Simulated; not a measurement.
# N8Tb6, r2SCAN: a self-consistent calculation at fixed positions

Program: an electronic-structure code (development build), plane waves with its own PAW datasets. The cell is a known structure type with other elements put in, at an estimated volume. It was generated, and needn't be a real material.

## Input

Lengths are in Å, energies in eV and positions fractional. Keys for the starting density, mixing and convergence are left out.

```yaml
crystal:
  lattice:
    - [-3.79549, 3.79549, 3.79549]
    - [3.79549, -3.79549, 3.79549]
    - [3.79549, 3.79549, -3.79549]
  atoms:
    - { symbol: "N", position: [0.5552, 0.5552, 0.5552] }
    - { symbol: "N", position: [0.4448, 0.5, 0.0] }
    - { symbol: "N", position: [0.5, 0.0, 0.9448] }
    - { symbol: "N", position: [0.0, 0.4448, 0.5] }
    - { symbol: "N", position: [0.9448, 0.5, 0.0] }
    - { symbol: "N", position: [0.0552, 0.0552, 0.0552] }
    - { symbol: "N", position: [0.0, 0.9448, 0.5] }
    - { symbol: "N", position: [0.5, 0.0, 0.4448] }
    - { symbol: Tb, position: [0.25, 0.125, 0.875] }
    - { symbol: Tb, position: [0.875, 0.25, 0.125] }
    - { symbol: Tb, position: [0.75, 0.375, 0.625] }
    - { symbol: Tb, position: [0.625, 0.75, 0.375] }
    - { symbol: Tb, position: [0.125, 0.875, 0.25] }
    - { symbol: Tb, position: [0.375, 0.625, 0.75] }
kpoints:
  mp_grid: { grid: [4, 4, 4], shift: [0.5, 0.5, 0.5] }
magnetization:
  spin_polarized: false
scf:
  occupations: { method: gaussian, width: 0.221 }
  lower_state_search: standard
hamiltonian:
  pseudopotentials: { kind: paw }
  xc: r2scan
basis:
  ecutwfc: 500
```

## Result

- Free energy: -62790.8938 eV per cell, -4485.0638 eV per atom (its zero depends on the PAW datasets)
- Energy extrapolated to zero smearing: -62790.7201 eV per cell
- Valence electrons: 154
- k-points at the start of the run: 32 (the crystal's symmetry wasn't imposed)
- Spin: not polarised

Electrons near each atom are the smooth valence density's integral over a sphere (radii in Å: N 1.02, Tb 1.40). The spheres may overlap, only waves up to 11 Å⁻¹ are summed, and the values aren't ionic charges.

| Atom | Electrons |
|---|---|
| N 1 | 4.99 |
| N 2 | 4.99 |
| N 3 | 4.99 |
| N 4 | 5.00 |
| N 5 | 4.99 |
| N 6 | 4.99 |
| N 7 | 5.00 |
| N 8 | 4.99 |
| Tb 9 | 17.57 |
| Tb 10 | 17.57 |
| Tb 11 | 17.57 |
| Tb 12 | 17.57 |
| Tb 13 | 17.57 |
| Tb 14 | 17.57 |

Long-wave Fourier components of the smooth valence density, as its integral over the cell times exp(-iG·r), in electrons:

| h k l | d, Å | Re | Im |
|---|---|---|---|
| 0 1 1 | 3.099 | 22.1 | -38.2 |
| 0 1 -2 | 3.099 | 22.1 | -38.2 |
| 0 2 -1 | 3.099 | -22.1 | -38.2 |
| 1 0 1 | 3.099 | 22.0 | -38.3 |
| 1 0 -2 | 3.099 | -22.0 | 38.3 |
| 1 1 0 | 3.099 | 22.1 | -38.2 |
| 1 1 -2 | 3.099 | -22.1 | 38.2 |
| 1 -2 0 | 3.099 | 22.1 | -38.2 |
| 1 -2 1 | 3.099 | -22.1 | 38.2 |
| 2 0 -1 | 3.099 | 22.0 | 38.3 |
| 2 -1 0 | 3.099 | -22.1 | -38.2 |
| 2 -1 -1 | 3.099 | -22.1 | -38.2 |
| 0 0 2 | 2.684 | 1.50 | 0.00 |
| 0 2 0 | 2.684 | 1.42 | 0.03 |

This state isn't known to be the ground state.
